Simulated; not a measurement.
# Sn4F9O2, r2SCAN: a self-consistent calculation at fixed positions

Program: an electronic-structure code (development build), plane waves with its own PAW datasets. The cell is a crystal's, with a point defect. It was generated, and needn't be a real material.

## Input

Lengths are in Å, energies in eV and positions fractional. Keys for the starting density, mixing and convergence are left out.

```yaml
crystal:
  lattice:
    - [4.534195, 3.24553, 0.013834]
    - [4.566577, -3.290182, -0.032179]
    - [-0.819876, -3.315364, -7.328997]
  atoms:
    - { symbol: Sn, position: [0.699454, 0.03883, 0.668376] }
    - { symbol: Sn, position: [0.294314, 0.96536, 0.323875] }
    - { symbol: Sn, position: [0.990921, 0.507225, 0.500152] }
    - { symbol: Sn, position: [0.502576, 0.491627, 0.007991] }
    - { symbol: F, position: [0.783356, 0.264252, 0.502834] }
    - { symbol: F, position: [0.224554, 0.734995, 0.493756] }
    - { symbol: F, position: [0.145018, 0.404011, 0.748098] }
    - { symbol: F, position: [0.09588, 0.875841, 0.792159] }
    - { symbol: F, position: [0.319107, 0.704158, 0.205286] }
    - { symbol: F, position: [0.911843, 0.122768, 0.200004] }
    - { symbol: F, position: [0.685112, 0.299514, 0.793811] }
    - { symbol: F, position: [0.648258, 0.798222, 0.857292] }
    - { symbol: F, position: [0.356171, 0.194052, 0.154765] }
    - { symbol: O, position: [0.699458, 0.805004, 0.506976] }
    - { symbol: O, position: [0.298203, 0.193636, 0.494311] }
kpoints:
  mp_grid: { grid: [4, 4, 3], shift: [0.5, 0.5, 0.0] }
magnetization:
  spin_polarized: false
scf:
  occupations: { method: fermi_dirac }
  lower_state_search: "off"
hamiltonian:
  pseudopotentials: { kind: paw }
  xc: r2scan
total_charge: -2
basis:
  ecutwfc: 500
```

## Result

- Free energy: -32565.2797 eV per cell, -2171.0186 eV per atom (its zero depends on the PAW datasets)
- Energy extrapolated to zero smearing: -32565.2381 eV per cell
- Valence electrons: 133
- k-points at the start of the run: 24
- Spin: not polarised

Electrons near each atom are the smooth valence density's integral over a sphere (radii in Å: Sn 1.40, F 0.96, O 0.95). The spheres may overlap, only waves up to 11 Å⁻¹ are summed, and the values aren't ionic charges.

| Atom | Electrons |
|---|---|
| Sn 1 | 13.21 |
| Sn 2 | 13.44 |
| Sn 3 | 13.16 |
| Sn 4 | 12.04 |
| F 5 | 6.86 |
| F 6 | 6.85 |
| F 7 | 6.86 |
| F 8 | 6.81 |
| F 9 | 6.83 |
| F 10 | 6.85 |
| F 11 | 6.81 |
| F 12 | 6.76 |
| F 13 | 6.81 |
| O 14 | 5.93 |
| O 15 | 5.88 |

Long-wave Fourier components of the smooth valence density, as its integral over the cell times exp(-iG·r), in electrons:

| h k l | d, Å | Re | Im |
|---|---|---|---|
| 0 0 1 | 7.307 | -21.1 | 5.48 |
| 0 1 0 | 5.094 | 6.00 | -3.71 |
| 1 0 -1 | 5.082 | 5.74 | -4.69 |
| 0 1 1 | 4.918 | -6.97 | -5.79 |
| 1 0 0 | 4.840 | -5.65 | -4.38 |
| 1 1 0 | 4.522 | 6.66 | 1.01 |
| 1 1 -1 | 4.053 | 38.7 | 6.03 |
| 1 0 -2 | 3.721 | -8.51 | 5.93 |
| 0 1 -1 | 3.696 | -8.13 | 4.43 |
| 1 1 1 | 3.666 | -0.75 | -5.76 |
| 0 0 2 | 3.654 | 0.47 | -1.47 |
| 0 1 2 | 3.501 | -38.4 | 3.49 |
| 1 0 1 | 3.448 | -39.9 | 3.77 |
| 1 -1 -1 | 3.268 | 36.2 | 1.24 |

This state isn't known to be the ground state.
